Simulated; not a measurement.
# FeO3La, HSE06: a self-consistent calculation at fixed positions

Program: an electronic-structure code (development build), plane waves with its own PAW datasets. The cell matches entry 1542144 of the Crystallography Open Database, at 1.009 times its volume per atom.

## Input

Lengths are in Å, energies in eV and positions fractional. Keys for the starting density, mixing and convergence are left out.

```yaml
crystal:
  lattice:
    - [3.901301, 0.0, 0.0]
    - [0.0, 3.901301, 0.0]
    - [0.0, 0.0, 3.901301]
  atoms:
    - { symbol: Fe, position: [0.5, 0.5, 0.5], spin: 4.0 }
    - { symbol: O, position: [0.5, 0.5, 0.0], spin: 0.0 }
    - { symbol: O, position: [0.0, 0.5, 0.5], spin: 0.0 }
    - { symbol: O, position: [0.5, 0.0, 0.5], spin: 0.0 }
    - { symbol: La, position: [0.0, 0.0, 0.0], spin: 0.0 }
kpoints:
  mp_grid: { grid: [5, 5, 5], shift: [0, 0, 0] }
magnetization:
  spin_polarized: true
scf:
  occupations: { method: fermi_dirac }
hamiltonian:
  pseudopotentials: { kind: paw }
  xc: hse06
basis:
  ecutwfc: 420
```

## Result

- Free energy: -12440.5460 eV per cell, -2488.1092 eV per atom (its zero depends on the PAW datasets)
- Energy extrapolated to zero smearing: -12440.5459 eV per cell
- Valence electrons: 45
- k-points at the start of the run: 10
- Spin: collinear
- Total spin moment of the cell: about 5.0 μB

Electrons near each atom are the smooth valence density's integral over a sphere (radii in Å: Fe 1.40, O 0.95, La 1.40). The spheres may overlap, only waves up to 11 Å⁻¹ are summed, and the values aren't ionic charges. The spin moments are the program's own, from other spheres that don't overlap.

| Atom | Electrons | Spin moment, μB |
|---|---|---|
| Fe 1 | 16.38 | 4.02 |
| O 2 | 5.78 | 0.21 |
| O 3 | 5.78 | 0.21 |
| O 4 | 5.78 | 0.21 |
| La 5 | 8.01 | -0.01 |

Long-wave Fourier components of the smooth valence density, as its integral over the cell times exp(-iG·r), in electrons:

| h k l | d, Å | Re | Im |
|---|---|---|---|
| 0 0 1 | 3.901 | -12.1 | 0.00 |
| 0 1 0 | 3.901 | -12.1 | 0.00 |
| 1 0 0 | 3.901 | -12.1 | 0.00 |
| 0 1 1 | 2.759 | 9.72 | 0.00 |
| 0 1 -1 | 2.759 | 9.72 | 0.00 |
| 1 0 1 | 2.759 | 9.72 | 0.00 |
| 1 0 -1 | 2.759 | 9.72 | 0.00 |
| 1 1 0 | 2.759 | 9.72 | 0.00 |
| 1 -1 0 | 2.759 | 9.72 | 0.00 |
| 1 1 1 | 2.252 | 3.57 | 0.00 |
| 1 1 -1 | 2.252 | 3.57 | 0.00 |
| 1 -1 1 | 2.252 | 3.57 | 0.00 |
| 1 -1 -1 | 2.252 | 3.57 | 0.00 |
| 0 0 2 | 1.951 | 18.2 | 0.00 |

This state isn't known to be the ground state. A hybrid can settle in a wrong state on a partly filled d or f shell, so these values are doubtful.
